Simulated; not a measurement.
# Sm4As4Te4, PBE: a self-consistent calculation at fixed positions

Program: an electronic-structure code (development build), plane waves with its own PAW datasets. The cell is strained, with displaced atoms. It was generated, and needn't be a real material.

## Input

Lengths are in Å, energies in eV and positions fractional. Keys for the starting density, mixing and convergence are left out.

```yaml
crystal:
  lattice:
    - [7.480411, -0.008863, -0.031016]
    - [-0.004749, 3.972384, -0.045841]
    - [-0.040678, -0.112197, 9.870846]
  atoms:
    - { symbol: Sm, position: [0.224776, 0.227446, 0.349641] }
    - { symbol: Sm, position: [0.288017, 0.754395, 0.840171] }
    - { symbol: Sm, position: [0.71779, 0.266552, 0.149606] }
    - { symbol: Sm, position: [0.760825, 0.749397, 0.653822] }
    - { symbol: As, position: [0.092386, 0.267263, 0.048076] }
    - { symbol: As, position: [0.416259, 0.726888, 0.534787] }
    - { symbol: As, position: [0.592696, 0.227074, 0.457225] }
    - { symbol: As, position: [0.908798, 0.7298, 0.952095] }
    - { symbol: Te, position: [0.078196, 0.238396, 0.652641] }
    - { symbol: Te, position: [0.424719, 0.720787, 0.14606] }
    - { symbol: Te, position: [0.583887, 0.266725, 0.855304] }
    - { symbol: Te, position: [0.893705, 0.738545, 0.360917] }
kpoints:
  mp_grid: { grid: [3, 5, 2], shift: [0.5, 0.0, 0.5] }
magnetization:
  spin_polarized: false
scf:
  occupations: { method: fermi_dirac }
  lower_state_search: "off"
hamiltonian:
  pseudopotentials: { kind: paw }
  xc: pbe
basis:
  ecutwfc: 420
```

## Result

- Free energy: -80317.5672 eV per cell, -6693.1306 eV per atom (its zero depends on the PAW datasets)
- Energy extrapolated to zero smearing: -80316.0270 eV per cell
- Valence electrons: 188
- k-points at the start of the run: 15
- Spin: not polarised

Electrons near each atom are the smooth valence density's integral over a sphere (radii in Å: Sm 1.40, As 1.40, Te 1.40). The spheres may overlap, only waves up to 11 Å⁻¹ are summed, and the values aren't ionic charges.

| Atom | Electrons |
|---|---|
| Sm 1 | 13.73 |
| Sm 2 | 13.77 |
| Sm 3 | 13.81 |
| Sm 4 | 13.80 |
| As 5 | 14.03 |
| As 6 | 14.17 |
| As 7 | 14.13 |
| As 8 | 14.03 |
| Te 9 | 14.22 |
| Te 10 | 14.27 |
| Te 11 | 14.29 |
| Te 12 | 14.23 |

Long-wave Fourier components of the smooth valence density, as its integral over the cell times exp(-iG·r), in electrons:

| h k l | d, Å | Re | Im |
|---|---|---|---|
| 0 0 1 | 9.869 | -0.76 | 0.73 |
| 1 0 0 | 7.480 | -4.59 | 3.68 |
| 1 0 -1 | 5.985 | 9.42 | -2.02 |
| 1 0 1 | 5.938 | 10.2 | 0.01 |
| 0 0 2 | 4.934 | 13.0 | 1.26 |
| 1 0 -2 | 4.135 | -4.88 | 1.90 |
| 1 0 2 | 4.103 | 4.09 | 1.04 |
| 0 1 0 | 3.972 | -5.43 | 0.02 |
| 2 0 0 | 3.740 | 1.17 | -0.86 |
| 0 1 -1 | 3.714 | 5.46 | -2.50 |
| 0 1 1 | 3.655 | -16.7 | -0.46 |
| 1 -1 0 | 3.511 | 3.32 | 1.09 |
| 2 0 -1 | 3.507 | -6.06 | -2.15 |
| 1 1 0 | 3.504 | -1.22 | -4.39 |

This state isn't known to be the ground state.
